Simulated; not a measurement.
# PrO2, PBE: a self-consistent calculation at fixed positions

Program: an electronic-structure code (development build), plane waves with its own PAW datasets. The cell is a known structure type with other elements put in, at an estimated volume. It was generated, and needn't be a real material.

## Input

Lengths are in Å, energies in eV and positions fractional. Keys for the starting density, mixing and convergence are left out.

```yaml
crystal:
  lattice:
    - [0.0, 2.63972371, 2.63972371]
    - [2.63972371, 0.0, 2.63972371]
    - [2.63972371, 2.63972371, 0.0]
  atoms:
    - { symbol: Pr, position: [0.0, 0.0, 0.0], spin: 1.0 }
    - { symbol: O, position: [0.25, 0.25, 0.25] }
    - { symbol: O, position: [0.75, 0.75, 0.75] }
kpoints:
  mp_grid: { grid: [6, 6, 6], shift: [0.0, 0.0, 0.0] }
magnetization:
  spin_polarized: true
scf:
  occupations: { method: fermi_dirac, width: 0.0144 }
hamiltonian:
  pseudopotentials: { kind: paw }
  xc: pbe
basis:
  ecutwfc: 420
```

## Result

- Free energy: -8073.9305 eV per cell, -2691.3102 eV per atom (its zero depends on the PAW datasets)
- Energy extrapolated to zero smearing: -8073.9287 eV per cell
- Valence electrons: 25
- k-points at the start of the run: 112 (the crystal's symmetry wasn't imposed)
- Spin: collinear
- Total spin moment of the cell: about 1.0 μB

Electrons near each atom are the smooth valence density's integral over a sphere (radii in Å: Pr 1.40, O 0.95). The spheres may overlap, only waves up to 11 Å⁻¹ are summed, and the values aren't ionic charges. The spin moments are the program's own, from other spheres that don't overlap.

| Atom | Electrons | Spin moment, μB |
|---|---|---|
| Pr 1 | 10.72 | 1.09 |
| O 2 | 5.72 | -0.09 |
| O 3 | 5.72 | -0.09 |

Long-wave Fourier components of the smooth valence density, as its integral over the cell times exp(-iG·r), in electrons:

| h k l | d, Å | Re | Im |
|---|---|---|---|
| 0 0 1 | 3.048 | 5.73 | 0.00 |
| 0 1 0 | 3.048 | 5.73 | 0.00 |
| 1 0 0 | 3.048 | 5.73 | 0.00 |
| 1 1 1 | 3.048 | 5.73 | 0.00 |
| 0 1 1 | 2.640 | -3.72 | 0.00 |
| 1 0 1 | 2.640 | -3.73 | 0.00 |
| 1 1 0 | 2.640 | -3.72 | 0.00 |
| 0 1 -1 | 1.867 | 7.29 | 0.00 |
| 1 0 -1 | 1.867 | 7.29 | 0.00 |
| 1 1 2 | 1.867 | 7.29 | 0.00 |
| 1 -1 0 | 1.867 | 7.29 | 0.00 |
| 1 2 1 | 1.867 | 7.29 | 0.00 |
| 2 1 1 | 1.867 | 7.29 | 0.00 |
| 0 1 2 | 1.592 | 0.77 | 0.00 |

This state isn't known to be the ground state. An open f shell has many self-consistent states, and a run often ends in a higher one.
